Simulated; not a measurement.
# Sr2H2I2V2Zr2Si2, PBE: a self-consistent calculation at fixed positions

Program: an electronic-structure code (development build), plane waves with its own PAW datasets. The cell is a stack of two films. It was generated, and needn't be a real material.

## Input

Lengths are in Å, energies in eV and positions fractional. Keys for the starting density, mixing and convergence are left out.

```yaml
crystal:
  lattice:
    - [3.956801, -0.013598, -0.072693]
    - [-0.026404, 7.698927, -0.265398]
    - [-0.161853, -0.304324, 8.652095]
  atoms:
    - { symbol: Sr, position: [0.943542, 0.805741, 0.429785] }
    - { symbol: Sr, position: [0.424192, 0.396178, 0.14904] }
    - { symbol: H, position: [0.442619, 0.585519, 0.423183] }
    - { symbol: H, position: [0.953988, 0.598267, 0.155121] }
    - { symbol: I, position: [0.942761, 0.28244, 0.427252] }
    - { symbol: I, position: [0.435637, 0.895968, 0.13292] }
    - { symbol: V, position: [0.112281, 0.082858, 0.887414] }
    - { symbol: V, position: [0.60166, 0.074699, 0.711861] }
    - { symbol: Zr, position: [0.139907, 0.732289, 0.715442] }
    - { symbol: Zr, position: [0.600884, 0.438356, 0.873857] }
    - { symbol: Si, position: [0.138958, 0.340046, 0.705834] }
    - { symbol: Si, position: [0.597062, 0.833825, 0.885533] }
kpoints:
  mp_grid: { grid: [5, 3, 2], shift: [0.0, 0.5, 0.0] }
magnetization:
  spin_polarized: false
scf:
  occupations: { method: gaussian, width: 0.034 }
  lower_state_search: "off"
hamiltonian:
  pseudopotentials: { kind: paw }
  xc: pbe
basis:
  ecutwfc: 420
```

## Result

- Free energy: -37606.4371 eV per cell, -3133.8698 eV per atom (its zero depends on the PAW datasets)
- Energy extrapolated to zero smearing: -37606.4349 eV per cell
- Valence electrons: 114
- k-points at the start of the run: 16
- Spin: not polarised

Electrons near each atom are the smooth valence density's integral over a sphere (radii in Å: Sr 1.40, H 0.66, I 1.40, V 1.40, Zr 1.40, Si 1.40). The spheres may overlap, only waves up to 11 Å⁻¹ are summed, and the values aren't ionic charges.

| Atom | Electrons |
|---|---|
| Sr 1 | 8.14 |
| Sr 2 | 8.20 |
| H 3 | 0.59 |
| H 4 | 0.60 |
| I 5 | 15.17 |
| I 6 | 15.28 |
| V 7 | 12.15 |
| V 8 | 12.14 |
| Zr 9 | 10.20 |
| Zr 10 | 10.25 |
| Si 11 | 3.59 |
| Si 12 | 3.91 |

Long-wave Fourier components of the smooth valence density, as its integral over the cell times exp(-iG·r), in electrons:

| h k l | d, Å | Re | Im |
|---|---|---|---|
| 0 0 1 | 8.632 | 6.73 | 13.1 |
| 0 1 0 | 7.685 | 13.6 | -6.63 |
| 0 1 -1 | 5.949 | 2.31 | -2.04 |
| 0 1 1 | 5.551 | 7.95 | 9.88 |
| 0 0 2 | 4.316 | -8.12 | 7.62 |
| 1 0 0 | 3.955 | -1.62 | -3.54 |
| 0 1 -2 | 3.880 | -20.3 | 0.85 |
| 0 2 0 | 3.842 | -3.30 | 15.2 |
| 0 1 2 | 3.656 | 10.7 | -11.4 |
| 1 0 -1 | 3.647 | -21.5 | -12.7 |
| 0 2 -1 | 3.605 | -0.25 | -3.11 |
| 1 0 1 | 3.545 | -23.3 | -8.06 |
| 1 -1 0 | 3.529 | -9.82 | 0.50 |
| 1 1 0 | 3.504 | 6.21 | -8.66 |

This state isn't known to be the ground state.
